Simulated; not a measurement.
# Au4Cl12, PBE: a self-consistent calculation at fixed positions

Program: an electronic-structure code (development build), plane waves with its own PAW datasets. The cell is a slab in vacuum. It was generated, and needn't be a real material.

## Input

Lengths are in Å, energies in eV and positions fractional. Keys for the starting density, mixing and convergence are left out.

```yaml
crystal:
  lattice:
    - [6.495276, 0.0, 0.0]
    - [-2.664871, -5.881322, 0.0]
    - [0.0, 0.0, 26.10494455]
  atoms:
    - { symbol: Au, position: [0.065437, 0.269556, 0.43071241] }
    - { symbol: Au, position: [0.98205, 0.270057, 0.63908215] }
    - { symbol: Au, position: [0.948003, 0.77783, 0.36276997] }
    - { symbol: Au, position: [0.047608, 0.726099, 0.56575099] }
    - { symbol: Cl, position: [0.342973, 0.51454, 0.46874755] }
    - { symbol: Cl, position: [0.683705, 0.982895, 0.67439119] }
    - { symbol: Cl, position: [0.667055, 0.491666, 0.32560881] }
    - { symbol: Cl, position: [0.354997, 0.013462, 0.53067224] }
    - { symbol: Cl, position: [0.836544, 0.395248, 0.46207309] }
    - { symbol: Cl, position: [0.20287, 0.097748, 0.66483358] }
    - { symbol: Cl, position: [0.184265, 0.610568, 0.32687502] }
    - { symbol: Cl, position: [0.840658, 0.917831, 0.53792447] }
    - { symbol: Cl, position: [0.251806, 0.061226, 0.39926629] }
    - { symbol: Cl, position: [0.767907, 0.443997, 0.60423206] }
    - { symbol: Cl, position: [0.734173, 0.942388, 0.39243478] }
    - { symbol: Cl, position: [0.295666, 0.574236, 0.59964816] }
kpoints:
  mp_grid: { grid: [3, 3, 1], shift: [0.0, 0.0, 0.0] }
magnetization:
  spin_polarized: false
scf:
  occupations: { method: fermi_dirac }
  lower_state_search: "off"
hamiltonian:
  pseudopotentials: { kind: paw }
  xc: pbe
efield:
  axis: 3
  dipole_correction: true
basis:
  ecutwfc: 420
```

## Result

- Free energy: -65554.2250 eV per cell, -4097.1391 eV per atom (its zero depends on the PAW datasets)
- Energy extrapolated to zero smearing: -65554.2215 eV per cell
- Valence electrons: 160
- k-points at the start of the run: 5
- Spin: not polarised

Electrons near each atom are the smooth valence density's integral over a sphere (radii in Å: Au 1.40, Cl 1.28). The spheres may overlap, only waves up to 11 Å⁻¹ are summed, and the values aren't ionic charges.

| Atom | Electrons |
|---|---|
| Au 1 | 18.26 |
| Au 2 | 18.01 |
| Au 3 | 18.11 |
| Au 4 | 18.05 |
| Cl 5 | 6.38 |
| Cl 6 | 6.20 |
| Cl 7 | 6.24 |
| Cl 8 | 6.19 |
| Cl 9 | 6.34 |
| Cl 10 | 6.20 |
| Cl 11 | 6.12 |
| Cl 12 | 6.19 |
| Cl 13 | 6.32 |
| Cl 14 | 6.36 |
| Cl 15 | 6.28 |
| Cl 16 | 6.20 |

Long-wave Fourier components of the smooth valence density, as its integral over the cell times exp(-iG·r), in electrons:

| h k l | d, Å | Re | Im |
|---|---|---|---|
| 0 0 1 | 26.105 | -121 | -0.60 |
| 0 0 2 | 13.053 | 35.1 | 0.38 |
| 0 0 3 | 8.702 | 34.4 | 0.31 |
| 0 0 4 | 6.526 | -49.9 | -0.58 |
| 1 0 0 | 5.916 | 59.1 | -4.23 |
| 0 1 0 | 5.881 | -2.71 | 0.39 |
| 1 0 1 | 5.770 | -44.4 | 6.49 |
| 1 0 -1 | 5.770 | -47.3 | 5.80 |
| 0 1 1 | 5.737 | 17.7 | 6.24 |
| 0 1 -1 | 5.737 | -12.4 | -6.44 |
| 1 -1 0 | 5.443 | 1.07 | 3.36 |
| 1 0 2 | 5.389 | 12.4 | -9.93 |
| 1 0 -2 | 5.389 | 16.2 | -9.16 |
| 0 1 2 | 5.362 | -11.9 | -0.96 |

This state isn't known to be the ground state.
